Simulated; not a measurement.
# K4HgP2, PBE: a self-consistent calculation at fixed positions

Program: an electronic-structure code (development build), plane waves with its own PAW datasets. The cell is a slab in vacuum. It was generated, and needn't be a real material.

## Input

Lengths are in Å, energies in eV and positions fractional. Keys for the starting density, mixing and convergence are left out.

```yaml
crystal:
  lattice:
    - [12.584427, 0.0, 0.0]
    - [-1.219261, 5.791382, 0.0]
    - [0.0, 0.0, 19.13448423]
  atoms:
    - { symbol: K, position: [0.89277, 0.288042, 0.44422415] }
    - { symbol: K, position: [0.248445, 0.519963, 0.44704441] }
    - { symbol: Hg, position: [0.043513, 0.898259, 0.45014543] }
    - { symbol: P, position: [0.908381, 0.858423, 0.53363433] }
    - { symbol: P, position: [0.47019, 0.6549, 0.55577585] }
    - { symbol: K, position: [0.456671, 0.141557, 0.45893877] }
    - { symbol: K, position: [0.678183, 0.70862, 0.44423018] }
kpoints:
  mp_grid: { grid: [2, 3, 1], shift: [0.5, 0.0, 0.0] }
magnetization:
  spin_polarized: false
scf:
  occupations: { method: fermi_dirac }
  lower_state_search: "off"
hamiltonian:
  pseudopotentials: { kind: paw }
  xc: pbe
efield:
  axis: 3
  dipole_correction: true
basis:
  ecutwfc: 420
```

## Result

- Free energy: -21472.6648 eV per cell, -3067.5235 eV per atom (its zero depends on the PAW datasets)
- Energy extrapolated to zero smearing: -21472.4977 eV per cell
- Valence electrons: 66
- k-points at the start of the run: 3
- Spin: not polarised

Electrons near each atom are the smooth valence density's integral over a sphere (radii in Å: K 1.40, Hg 1.40, P 1.39). The spheres may overlap, only waves up to 11 Å⁻¹ are summed, and the values aren't ionic charges.

| Atom | Electrons |
|---|---|
| K 1 | 7.83 |
| K 2 | 7.80 |
| Hg 3 | 18.64 |
| P 4 | 4.28 |
| P 5 | 3.94 |
| K 6 | 7.81 |
| K 7 | 7.82 |

Long-wave Fourier components of the smooth valence density, as its integral over the cell times exp(-iG·r), in electrons:

| h k l | d, Å | Re | Im |
|---|---|---|---|
| 0 0 1 | 19.134 | -61.6 | -14.2 |
| 1 0 0 | 12.315 | 12.9 | -1.41 |
| 1 0 1 | 10.355 | -12.9 | -4.14 |
| 1 0 -1 | 10.355 | -11.2 | 6.87 |
| 0 0 2 | 9.567 | 49.5 | 25.8 |
| 1 0 2 | 7.555 | 11.5 | 8.59 |
| 1 0 -2 | 7.555 | 8.27 | -11.1 |
| 0 0 3 | 6.378 | -33.0 | -33.1 |
| 2 0 0 | 6.157 | 16.8 | 1.23 |
| 2 0 1 | 5.861 | -18.6 | -2.51 |
| 2 0 -1 | 5.861 | -13.2 | 0.03 |
| 0 1 0 | 5.791 | 8.10 | 12.2 |
| 1 -1 0 | 5.714 | 13.6 | -5.01 |
| 1 0 3 | 5.664 | -8.97 | -11.1 |

This state isn't known to be the ground state.
